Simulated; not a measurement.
# SnRb2S6, a composed functional: a self-consistent calculation at fixed positions

Program: an electronic-structure code (development build), plane waves with its own PAW datasets. The cell is a known structure type with other elements put in, then strained and with its atoms displaced. It was generated, and needn't be a real material.

## Input

Lengths are in Å, energies in eV and positions fractional. Keys for the starting density, mixing and convergence are left out.

```yaml
crystal:
  lattice:
    - [-0.005764, 4.813592, 4.900182]
    - [4.816831, 0.009267, 4.88515]
    - [4.785024, 4.766753, 0.041075]
  atoms:
    - { symbol: Sn, position: [0.477824, 0.506379, 0.496101] }
    - { symbol: Rb, position: [0.798264, 0.713517, 0.733673] }
    - { symbol: Rb, position: [0.24706, 0.257121, 0.281914] }
    - { symbol: S, position: [0.275362, 0.731818, 0.75804] }
    - { symbol: S, position: [0.74522, 0.277578, 0.758999] }
    - { symbol: S, position: [0.730962, 0.288298, 0.251459] }
    - { symbol: S, position: [0.293929, 0.713744, 0.236906] }
    - { symbol: S, position: [0.722263, 0.742005, 0.281457] }
    - { symbol: S, position: [0.254001, 0.273945, 0.76881] }
kpoints:
  mp_grid: { grid: [3, 3, 3], shift: [0.5, 0.5, 0.0] }
magnetization:
  spin_polarized: false
scf:
  occupations: { method: gaussian, width: 0.013 }
  lower_state_search: "off"
hamiltonian:
  pseudopotentials: { kind: paw }
  xc: { exchange: rpw86, correlation: lyp }
basis:
  ecutwfc: 420
```

## Result

- Free energy: -18178.4564 eV per cell, -2019.8285 eV per atom (its zero depends on the PAW datasets)
- Energy extrapolated to zero smearing: -18178.4556 eV per cell
- Valence electrons: 68
- k-points at the start of the run: 14
- Spin: not polarised

Electrons near each atom are the smooth valence density's integral over a sphere (radii in Å: Sn 1.40, Rb 1.40, S 1.32). The spheres may overlap, only waves up to 11 Å⁻¹ are summed, and the values aren't ionic charges.

| Atom | Electrons |
|---|---|
| Sn 1 | 13.16 |
| Rb 2 | 7.50 |
| Rb 3 | 7.49 |
| S 4 | 5.16 |
| S 5 | 5.06 |
| S 6 | 5.27 |
| S 7 | 5.40 |
| S 8 | 5.17 |
| S 9 | 5.29 |

Long-wave Fourier components of the smooth valence density, as its integral over the cell times exp(-iG·r), in electrons:

| h k l | d, Å | Re | Im |
|---|---|---|---|
| 1 0 0 | 5.592 | -12.9 | -1.82 |
| 1 1 1 | 5.582 | -10.2 | -1.54 |
| 0 1 0 | 5.569 | -17.9 | 0.38 |
| 0 0 1 | 5.520 | -13.0 | -0.13 |
| 1 1 0 | 4.872 | 6.89 | -0.04 |
| 0 1 1 | 4.804 | 7.02 | -1.34 |
| 1 0 1 | 4.785 | 6.82 | 3.99 |
| 2 1 1 | 3.434 | 11.9 | 0.91 |
| 1 2 1 | 3.430 | 12.1 | 2.62 |
| 1 0 -1 | 3.411 | 11.7 | -2.19 |
| 1 -1 0 | 3.404 | 12.1 | 0.89 |
| 0 1 -1 | 3.394 | 12.1 | -0.21 |
| 1 1 2 | 3.377 | 11.5 | -0.51 |
| 2 2 1 | 2.941 | -6.26 | -1.90 |

This state isn't known to be the ground state.
